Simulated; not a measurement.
# CeCuGa3, PBE: a self-consistent calculation at fixed positions

Program: an electronic-structure code (development build), plane waves with its own PAW datasets. The cell is strained, with displaced atoms. It was generated, and needn't be a real material.

## Input

Lengths are in Å, energies in eV and positions fractional. Keys for the starting density, mixing and convergence are left out.

```yaml
crystal:
  lattice:
    - [0.024757, 4.261732, -0.05848]
    - [4.186998, 0.024757, 0.055644]
    - [2.037532, 2.215074, -5.508431]
  atoms:
    - { symbol: Ce, position: [0.069209, 0.122194, 0.733163] }
    - { symbol: Cu, position: [0.505971, 0.519112, 0.983532] }
    - { symbol: Ga, position: [0.876476, 0.406308, 0.21906] }
    - { symbol: Ga, position: [0.397767, 0.862514, 0.22249] }
    - { symbol: Ga, position: [0.747337, 0.72653, 0.488911] }
kpoints:
  mp_grid: { grid: [5, 5, 3], shift: [0.0, 0.0, 0.5] }
magnetization:
  spin_polarized: true
scf:
  occupations: { method: fermi_dirac }
hamiltonian:
  pseudopotentials: { kind: paw }
  xc: pbe
basis:
  ecutwfc: 420
```

## Result

- Free energy: -24551.7085 eV per cell, -4910.3417 eV per atom (its zero depends on the PAW datasets)
- Energy extrapolated to zero smearing: -24551.5853 eV per cell
- Valence electrons: 70
- k-points at the start of the run: 38
- Spin: collinear
- Total spin moment of the cell: about 0.8 μB

Electrons near each atom are the smooth valence density's integral over a sphere (radii in Å: Ce 1.40, Cu 1.40, Ga 1.40). The spheres may overlap, only waves up to 11 Å⁻¹ are summed, and the values aren't ionic charges. The spin moments are the program's own, from other spheres that don't overlap.

| Atom | Electrons | Spin moment, μB |
|---|---|---|
| Ce 1 | 9.25 | 0.77 |
| Cu 2 | 18.70 | 0.00 |
| Ga 3 | 12.17 | 0.00 |
| Ga 4 | 12.18 | 0.00 |
| Ga 5 | 12.22 | 0.00 |

Long-wave Fourier components of the smooth valence density, as its integral over the cell times exp(-iG·r), in electrons:

| h k l | d, Å | Re | Im |
|---|---|---|---|
| 0 0 1 | 5.504 | 9.16 | -12.8 |
| 1 0 1 | 4.010 | -12.2 | -3.82 |
| 0 1 0 | 3.947 | -14.7 | 9.72 |
| 1 0 0 | 3.938 | -11.2 | 9.26 |
| 0 1 1 | 3.879 | -8.29 | -2.61 |
| 1 1 1 | 3.004 | 9.22 | 2.51 |
| 1 -1 0 | 2.968 | 9.83 | 1.77 |
| 1 0 2 | 2.818 | -17.9 | 6.47 |
| 0 1 -1 | 2.795 | -18.3 | -9.49 |
| 0 0 2 | 2.752 | 2.40 | -2.95 |
| 1 0 -1 | 2.744 | -17.1 | -10.5 |
| 0 1 2 | 2.724 | -17.7 | 8.16 |
| 1 -1 1 | 2.654 | 0.74 | 22.6 |
| 1 1 2 | 2.638 | -0.22 | 17.5 |

This state isn't known to be the ground state. An open f shell has many self-consistent states, and a run often ends in a higher one.
